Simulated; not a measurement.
# Ce2Ge4Si2Li, r2SCAN: a self-consistent calculation at fixed positions

Program: an electronic-structure code (development build), plane waves with its own PAW datasets. The cell is a known structure type with other elements put in, then strained and with its atoms displaced. It was generated, and needn't be a real material.

## Input

Lengths are in Å, energies in eV and positions fractional. Keys for the starting density, mixing and convergence are left out.

```yaml
crystal:
  lattice:
    - [4.106495, -0.030256, -0.039]
    - [2.130114, -10.522111, -0.007534]
    - [0.041109, 0.004965, -4.326247]
  atoms:
    - { symbol: Ce, position: [0.148156, 0.671249, 0.987684] }
    - { symbol: Ce, position: [0.810502, 0.330498, 0.993672] }
    - { symbol: Ge, position: [0.072704, 0.89296, 0.506796] }
    - { symbol: Ge, position: [0.928166, 0.117161, 0.490032] }
    - { symbol: Ge, position: [0.437956, 0.116589, 0.023721] }
    - { symbol: Ge, position: [0.561329, 0.880346, 0.9801] }
    - { symbol: Si, position: [0.27885, 0.437934, 0.487217] }
    - { symbol: Si, position: [0.7414, 0.569501, 0.516582] }
    - { symbol: Li, position: [0.9928, 0.006878, 0.977925] }
kpoints:
  mp_grid: { grid: [5, 2, 4], shift: [0.5, 0.0, 0.0] }
magnetization:
  spin_polarized: false
scf:
  occupations: { method: fermi_dirac }
  lower_state_search: standard
hamiltonian:
  pseudopotentials: { kind: paw }
  xc: r2scan
basis:
  ecutwfc: 500
```

## Result

- Free energy: -31877.2612 eV per cell, -3541.9179 eV per atom (its zero depends on the PAW datasets)
- Energy extrapolated to zero smearing: -31877.0862 eV per cell
- Valence electrons: 91
- k-points at the start of the run: 22
- Spin: not polarised

Electrons near each atom are the smooth valence density's integral over a sphere (radii in Å: Ce 1.40, Ge 1.40, Si 1.40, Li 1.40). The spheres may overlap, only waves up to 11 Å⁻¹ are summed, and the values aren't ionic charges.

| Atom | Electrons |
|---|---|
| Ce 1 | 9.30 |
| Ce 2 | 9.29 |
| Ge 3 | 12.98 |
| Ge 4 | 13.00 |
| Ge 5 | 13.01 |
| Ge 6 | 12.99 |
| Si 7 | 3.30 |
| Si 8 | 3.31 |
| Li 9 | 3.68 |

Long-wave Fourier components of the smooth valence density, as its integral over the cell times exp(-iG·r), in electrons:

| h k l | d, Å | Re | Im |
|---|---|---|---|
| 0 1 0 | 10.506 | 26.1 | -0.37 |
| 0 2 0 | 5.253 | 2.86 | -0.50 |
| 0 0 1 | 4.326 | 12.2 | 0.74 |
| 1 1 0 | 4.041 | 8.82 | 0.03 |
| 1 0 0 | 4.018 | 7.65 | 0.91 |
| 0 1 -1 | 4.003 | 1.90 | 1.03 |
| 0 1 1 | 3.996 | -4.43 | 0.10 |
| 1 2 0 | 3.565 | -4.67 | -2.78 |
| 1 -1 0 | 3.519 | -8.11 | -1.15 |
| 0 3 0 | 3.502 | -11.3 | 0.28 |
| 0 2 -1 | 3.343 | -3.74 | 0.32 |
| 0 2 1 | 3.335 | -10.6 | 0.17 |
| 1 1 1 | 2.980 | -28.7 | 1.49 |
| 1 0 1 | 2.973 | -29.2 | 1.26 |

This state isn't known to be the ground state.
